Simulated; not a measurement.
# Ru2O4, a composed functional: a self-consistent calculation at fixed positions

Program: an electronic-structure code (development build), plane waves with its own PAW datasets. The cell matches entry 2101930 of the Crystallography Open Database, at 1.041 times its volume per atom.

## Input

Lengths are in Å, energies in eV and positions fractional. Keys for the starting density, mixing and convergence are left out.

```yaml
crystal:
  lattice:
    - [4.553889, 0.0, 0.0]
    - [0.0, 4.553889, 0.0]
    - [0.0, 0.0, 3.148439]
  atoms:
    - { symbol: Ru, position: [0.0, 0.0, 0.0], spin: 2.0 }
    - { symbol: Ru, position: [0.5, 0.5, 0.5], spin: 2.0 }
    - { symbol: O, position: [0.3056, 0.3056, 0.0] }
    - { symbol: O, position: [0.1944, 0.8056, 0.5] }
    - { symbol: O, position: [0.6944, 0.6944, 0.0] }
    - { symbol: O, position: [0.8056, 0.1944, 0.5] }
kpoints:
  mp_grid: { grid: [4, 4, 6], shift: [0, 0, 0] }
magnetization:
  spin_polarized: true
scf:
  occupations: { method: fermi_dirac }
hamiltonian:
  pseudopotentials: { kind: paw }
  xc: { exchange: pbe, correlation: pbe, exx: { coeff: 0.308 } }
basis:
  ecutwfc: 420
```

## Result

- Free energy: -14025.8251 eV per cell, -2337.6375 eV per atom (its zero depends on the PAW datasets)
- Energy extrapolated to zero smearing: -14025.8251 eV per cell
- Valence electrons: 56
- k-points at the start of the run: 24
- Spin: collinear
- Total spin moment of the cell: about 0.0 μB

Electrons near each atom are the smooth valence density's integral over a sphere (radii in Å: Ru 1.40, O 0.95). The spheres may overlap, only waves up to 11 Å⁻¹ are summed, and the values aren't ionic charges. The spin moments are the program's own, from other spheres that don't overlap.

| Atom | Electrons | Spin moment, μB |
|---|---|---|
| Ru 1 | 15.50 | -1.17 |
| Ru 2 | 15.50 | 1.17 |
| O 3 | 5.77 | 0.01 |
| O 4 | 5.77 | -0.01 |
| O 5 | 5.77 | 0.01 |
| O 6 | 5.77 | -0.01 |

Long-wave Fourier components of the smooth valence density, as its integral over the cell times exp(-iG·r), in electrons:

| h k l | d, Å | Re | Im |
|---|---|---|---|
| 1 1 0 | 3.220 | 22.0 | 0.00 |
| 1 -1 0 | 3.220 | 22.0 | 0.00 |
| 0 1 1 | 2.590 | 10.8 | 0.00 |
| 0 1 -1 | 2.590 | 10.8 | 0.00 |
| 1 0 1 | 2.590 | 10.8 | 0.00 |
| 1 0 -1 | 2.590 | 10.8 | 0.00 |
| 0 2 0 | 2.277 | 3.22 | 0.00 |
| 2 0 0 | 2.277 | 3.22 | 0.00 |
| 1 1 1 | 2.251 | -12.2 | 0.00 |
| 1 1 -1 | 2.251 | -12.2 | 0.00 |
| 1 -1 1 | 2.251 | 12.2 | 0.00 |
| 1 -1 -1 | 2.251 | 12.2 | 0.00 |
| 1 2 0 | 2.037 | 7.67 | 0.00 |
| 1 -2 0 | 2.037 | -7.67 | 0.00 |

This state isn't known to be the ground state.
